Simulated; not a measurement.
# Ag4Al4Se8, PBE: a self-consistent calculation at fixed positions

Program: an electronic-structure code (development build), plane waves with its own PAW datasets. The cell is a known structure type with other elements put in, at an estimated volume. It was generated, and needn't be a real material.

## Input

Lengths are in Å, energies in eV and positions fractional. Keys for the starting density, mixing and convergence are left out.

```yaml
crystal:
  lattice:
    - [0.0, 4.387285, 0.0]
    - [6.399326, -2.193642, 0.0]
    - [1.93958, 0.0, -13.0091]
  atoms:
    - { symbol: Ag, position: [0.02945, 0.0, 0.75] }
    - { symbol: Ag, position: [0.97055, 0.0, 0.25] }
    - { symbol: Ag, position: [0.5, 0.0, 0.5] }
    - { symbol: Ag, position: [0.5, 0.0, 0.0] }
    - { symbol: Al, position: [0.22192, 0.511, 0.37338] }
    - { symbol: Al, position: [0.71092, 0.489, 0.12662] }
    - { symbol: Al, position: [0.77808, 0.489, 0.62662] }
    - { symbol: Al, position: [0.28908, 0.511, 0.87338] }
    - { symbol: Se, position: [0.49437, 0.28674, 0.30046] }
    - { symbol: Se, position: [0.20763, 0.71326, 0.19954] }
    - { symbol: Se, position: [0.50563, 0.71326, 0.69954] }
    - { symbol: Se, position: [0.79237, 0.28674, 0.80046] }
    - { symbol: Se, position: [0.29133, 0.22346, 0.58233] }
    - { symbol: Se, position: [0.06787, 0.77654, 0.91767] }
    - { symbol: Se, position: [0.70867, 0.77654, 0.41767] }
    - { symbol: Se, position: [0.93213, 0.22346, 0.08233] }
kpoints:
  mp_grid: { grid: [4, 3, 2], shift: [0.5, 0.0, 0.0] }
magnetization:
  spin_polarized: false
scf:
  occupations: { method: fermi_dirac }
  lower_state_search: "off"
hamiltonian:
  pseudopotentials: { kind: paw }
  xc: pbe
basis:
  ecutwfc: 420
```

## Result

- Free energy: -76268.3309 eV per cell, -4766.7707 eV per atom (its zero depends on the PAW datasets)
- Energy extrapolated to zero smearing: -76268.3031 eV per cell
- Valence electrons: 216
- k-points at the start of the run: 12
- Spin: not polarised

Electrons near each atom are the smooth valence density's integral over a sphere (radii in Å: Ag 1.40, Al 1.40, Se 1.40). The spheres may overlap, only waves up to 11 Å⁻¹ are summed, and the values aren't ionic charges.

| Atom | Electrons |
|---|---|
| Ag 1 | 18.13 |
| Ag 2 | 18.13 |
| Ag 3 | 18.16 |
| Ag 4 | 18.16 |
| Al 5 | 1.90 |
| Al 6 | 1.90 |
| Al 7 | 1.90 |
| Al 8 | 1.90 |
| Se 9 | 15.06 |
| Se 10 | 15.06 |
| Se 11 | 15.06 |
| Se 12 | 15.06 |
| Se 13 | 15.16 |
| Se 14 | 15.16 |
| Se 15 | 15.16 |
| Se 16 | 15.16 |

Long-wave Fourier components of the smooth valence density, as the integral over the cell of the density times exp(-iG·r), in electrons:

| h k l | d, Å | Re | Im |
|---|---|---|---|
| 0 0 2 | 6.505 | -17.5 | 0.00 |
| 0 1 0 | 6.329 | 57.0 | 0.00 |
| 0 1 2 | 4.913 | -0.28 | 0.00 |
| 0 1 -2 | 4.235 | 28.7 | 0.00 |
| 1 0 0 | 4.145 | -2.89 | 0.00 |
| 1 -1 0 | 4.145 | -2.89 | 0.00 |
| 1 0 1 | 4.006 | 34.0 | 0.00 |
| 1 -1 -1 | 4.006 | -34.0 | 0.00 |
| 1 -1 1 | 3.896 | -36.4 | 0.00 |
| 1 0 -1 | 3.896 | 36.4 | 0.00 |
| 1 0 2 | 3.575 | -55.2 | 0.00 |
| 1 -1 -2 | 3.575 | -55.2 | 0.00 |
| 1 0 -2 | 3.422 | -11.3 | 0.00 |
| 1 -1 2 | 3.422 | -11.3 | 0.00 |

This state isn't known to be the ground state.
